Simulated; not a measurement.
# Al4O8H4, PBE: a self-consistent calculation at fixed positions

Program: an electronic-structure code (development build), plane waves with its own PAW datasets. The cell is strained, with displaced atoms. It was generated, and needn't be a real material.

## Input

Lengths are in Å, energies in eV and positions fractional. Keys for the starting density, mixing and convergence are left out.

```yaml
crystal:
  lattice:
    - [4.440169, 0.187108, 0.073801]
    - [0.400742, 9.392261, 0.144802]
    - [0.047715, 0.043711, 2.897582]
  atoms:
    - { symbol: Al, position: [0.044762, 0.855073, 0.754157] }
    - { symbol: Al, position: [0.956306, 0.145145, 0.249792] }
    - { symbol: Al, position: [0.543305, 0.6478, 0.240746] }
    - { symbol: Al, position: [0.45444, 0.356107, 0.751968] }
    - { symbol: O, position: [0.711823, 0.196549, 0.74957] }
    - { symbol: O, position: [0.289592, 0.798449, 0.253484] }
    - { symbol: O, position: [0.210799, 0.302832, 0.253133] }
    - { symbol: O, position: [0.785917, 0.700746, 0.744783] }
    - { symbol: O, position: [0.195619, 0.053816, 0.754256] }
    - { symbol: O, position: [0.805414, 0.946904, 0.245089] }
    - { symbol: O, position: [0.690275, 0.44581, 0.242779] }
    - { symbol: O, position: [0.305597, 0.552802, 0.74779] }
    - { symbol: H, position: [0.408405, 0.087765, 0.762602] }
    - { symbol: H, position: [0.58441, 0.911766, 0.252798] }
    - { symbol: H, position: [0.911875, 0.412422, 0.251779] }
    - { symbol: H, position: [0.090215, 0.587106, 0.749779] }
kpoints:
  mp_grid: { grid: [4, 2, 6], shift: [0.5, 0.0, 0.5] }
magnetization:
  spin_polarized: false
scf:
  occupations: { method: fermi_dirac }
  lower_state_search: "off"
hamiltonian:
  pseudopotentials: { kind: paw }
  xc: pbe
basis:
  ecutwfc: 420
```

## Result

- Free energy: -6768.8926 eV per cell, -423.0558 eV per atom (its zero depends on the PAW datasets)
- Energy extrapolated to zero smearing: -6768.8926 eV per cell
- Valence electrons: 64
- k-points at the start of the run: 24
- Spin: not polarised

Electrons near each atom are the smooth valence density's integral over a sphere (radii in Å: Al 1.40, O 0.95, H 0.66). The spheres may overlap, only waves up to 11 Å⁻¹ are summed, and the values aren't ionic charges.

| Atom | Electrons |
|---|---|
| Al 1 | 3.64 |
| Al 2 | 3.68 |
| Al 3 | 3.89 |
| Al 4 | 3.78 |
| O 5 | 5.91 |
| O 6 | 5.92 |
| O 7 | 5.84 |
| O 8 | 5.84 |
| O 9 | 5.96 |
| O 10 | 5.93 |
| O 11 | 5.97 |
| O 12 | 5.99 |
| H 13 | 0.92 |
| H 14 | 0.84 |
| H 15 | 0.98 |
| H 16 | 1.03 |

Long-wave Fourier components of the smooth valence density, as its integral over the cell times exp(-iG·r), in electrons:

| h k l | d, Å | Re | Im |
|---|---|---|---|
| 0 1 0 | 9.364 | -0.04 | 0.05 |
| 0 2 0 | 4.682 | -0.76 | -0.03 |
| 1 0 0 | 4.426 | -0.28 | -0.07 |
| 1 1 0 | 4.138 | 5.92 | 0.20 |
| 1 -1 0 | 3.878 | 5.67 | 0.43 |
| 1 2 0 | 3.361 | -0.34 | -0.04 |
| 0 3 0 | 3.121 | -0.03 | -0.76 |
| 1 -2 0 | 3.090 | 0.39 | -0.10 |
| 0 0 1 | 2.896 | 0.12 | 0.01 |
| 0 1 1 | 2.789 | 0.22 | -0.02 |
| 0 1 -1 | 2.744 | 0.12 | -0.41 |
| 1 3 0 | 2.658 | 5.59 | 0.00 |
| 0 2 1 | 2.495 | 20.8 | 0.19 |
| 1 0 1 | 2.458 | 0.34 | 0.27 |

This state isn't known to be the ground state.
